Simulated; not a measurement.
# Dy2Ag4, PBE: a self-consistent calculation at fixed positions

Program: an electronic-structure code (development build), plane waves with its own PAW datasets. The cell is disordered. It was generated, and needn't be a real material.

## Input

Lengths are in Å, energies in eV and positions fractional. Keys for the starting density, mixing and convergence are left out.

```yaml
crystal:
  lattice:
    - [4.697785, -0.30572, 0.058522]
    - [-0.531733, 5.735092, -0.588839]
    - [-0.011255, -0.344672, 5.228305]
  atoms:
    - { symbol: Dy, position: [0.309349, 0.380808, 0.022428] }
    - { symbol: Dy, position: [0.279298, 0.768051, 0.67834] }
    - { symbol: Ag, position: [0.614616, 0.289005, 0.516394] }
    - { symbol: Ag, position: [0.76983, 0.697454, 0.336653] }
    - { symbol: Ag, position: [0.262219, 0.94614, 0.217533] }
    - { symbol: Ag, position: [0.780782, 0.025248, 0.005024] }
kpoints:
  mp_grid: { grid: [4, 3, 4], shift: [0.0, 0.5, 0.0] }
magnetization:
  spin_polarized: false
scf:
  occupations: { method: fermi_dirac }
  lower_state_search: "off"
hamiltonian:
  pseudopotentials: { kind: paw }
  xc: pbe
basis:
  ecutwfc: 420
```

## Result

- Free energy: -51565.6206 eV per cell, -8594.2701 eV per atom (its zero depends on the PAW datasets)
- Energy extrapolated to zero smearing: -51564.8222 eV per cell
- Valence electrons: 116
- k-points at the start of the run: 26
- Spin: not polarised

Electrons near each atom are the smooth valence density's integral over a sphere (radii in Å: Dy 1.40, Ag 1.40). The spheres may overlap, only waves up to 11 Å⁻¹ are summed, and the values aren't ionic charges.

| Atom | Electrons |
|---|---|
| Dy 1 | 17.93 |
| Dy 2 | 17.98 |
| Ag 3 | 18.08 |
| Ag 4 | 18.18 |
| Ag 5 | 18.34 |
| Ag 6 | 18.17 |

Long-wave Fourier components of the smooth valence density, as its integral over the cell times exp(-iG·r), in electrons:

| h k l | d, Å | Re | Im |
|---|---|---|---|
| 0 1 0 | 5.638 | 12.3 | 7.82 |
| 0 0 1 | 5.166 | 4.09 | -16.2 |
| 1 0 0 | 4.649 | -16.9 | -4.64 |
| 0 1 -1 | 4.170 | 8.76 | -3.53 |
| 1 -1 0 | 3.900 | -0.32 | -10.9 |
| 0 1 1 | 3.528 | 14.8 | -17.0 |
| 1 0 -1 | 3.477 | -0.12 | -9.14 |
| 1 0 1 | 3.436 | 16.1 | -15.4 |
| 1 1 0 | 3.339 | 14.1 | 13.2 |
| 1 -1 1 | 3.283 | 1.55 | 11.8 |
| 1 -1 -1 | 2.967 | 30.3 | 47.2 |
| 1 1 -1 | 2.952 | 0.70 | -2.98 |
| 0 2 0 | 2.819 | -10.3 | 16.8 |
| 1 1 1 | 2.677 | -16.7 | 33.7 |

This state isn't known to be the ground state.
